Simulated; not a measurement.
# Se2Cr2, PBE: a self-consistent calculation at fixed positions

Program: an electronic-structure code (development build), plane waves with its own PAW datasets. The cell is disordered. It was generated, and needn't be a real material.

## Input

Lengths are in Å, energies in eV and positions fractional. Keys for the starting density, mixing and convergence are left out.

```yaml
crystal:
  lattice:
    - [3.97899, 0.06653, 0.56839]
    - [0.236258, 4.486285, 0.381526]
    - [-0.024356, -0.047202, 4.512267]
  atoms:
    - { symbol: Se, position: [0.298642, 0.998981, 0.805008] }
    - { symbol: Se, position: [0.822729, 0.39438, 0.652094] }
    - { symbol: Cr, position: [0.74747, 0.911687, 0.292676] }
    - { symbol: Cr, position: [0.332171, 0.449794, 0.179558] }
kpoints:
  mp_grid: { grid: [5, 4, 4], shift: [0.0, 0.0, 0.5] }
magnetization:
  spin_polarized: false
scf:
  occupations: { method: fermi_dirac }
  lower_state_search: "off"
hamiltonian:
  pseudopotentials: { kind: paw }
  xc: pbe
basis:
  ecutwfc: 420
```

## Result

- Free energy: -17689.6501 eV per cell, -4422.4125 eV per atom (its zero depends on the PAW datasets)
- Energy extrapolated to zero smearing: -17689.5094 eV per cell
- Valence electrons: 60
- k-points at the start of the run: 40
- Spin: not polarised

Electrons near each atom are the smooth valence density's integral over a sphere (radii in Å: Se 1.40, Cr 1.40). The spheres may overlap, only waves up to 11 Å⁻¹ are summed, and the values aren't ionic charges.

| Atom | Electrons |
|---|---|
| Se 1 | 14.89 |
| Se 2 | 14.90 |
| Cr 3 | 12.85 |
| Cr 4 | 12.85 |

Long-wave Fourier components of the smooth valence density, as the integral over the cell of the density times exp(-iG·r), in electrons:

| h k l | d, Å | Re | Im |
|---|---|---|---|
| 0 1 0 | 4.485 | 1.62 | -5.49 |
| 0 0 1 | 4.462 | -1.28 | 1.79 |
| 1 0 0 | 3.973 | -3.84 | 0.72 |
| 0 1 1 | 3.269 | 10.8 | 5.20 |
| 1 0 1 | 3.181 | -2.44 | -10.2 |
| 1 1 0 | 3.085 | -4.25 | -4.07 |
| 0 1 -1 | 3.067 | -4.83 | -2.30 |
| 1 -1 0 | 2.874 | -1.44 | -0.80 |
| 1 0 -1 | 2.791 | -8.81 | -19.3 |
| 1 1 1 | 2.730 | 31.8 | 6.04 |
| 1 -1 1 | 2.477 | 28.8 | -19.3 |
| 1 1 -1 | 2.381 | -28.9 | 2.05 |
| 1 -1 -1 | 2.359 | -17.2 | 18.0 |
| 0 2 0 | 2.243 | 19.9 | 19.4 |

This state isn't known to be the ground state. Spin polarisation was switched off, and a magnetic state may lie much lower.
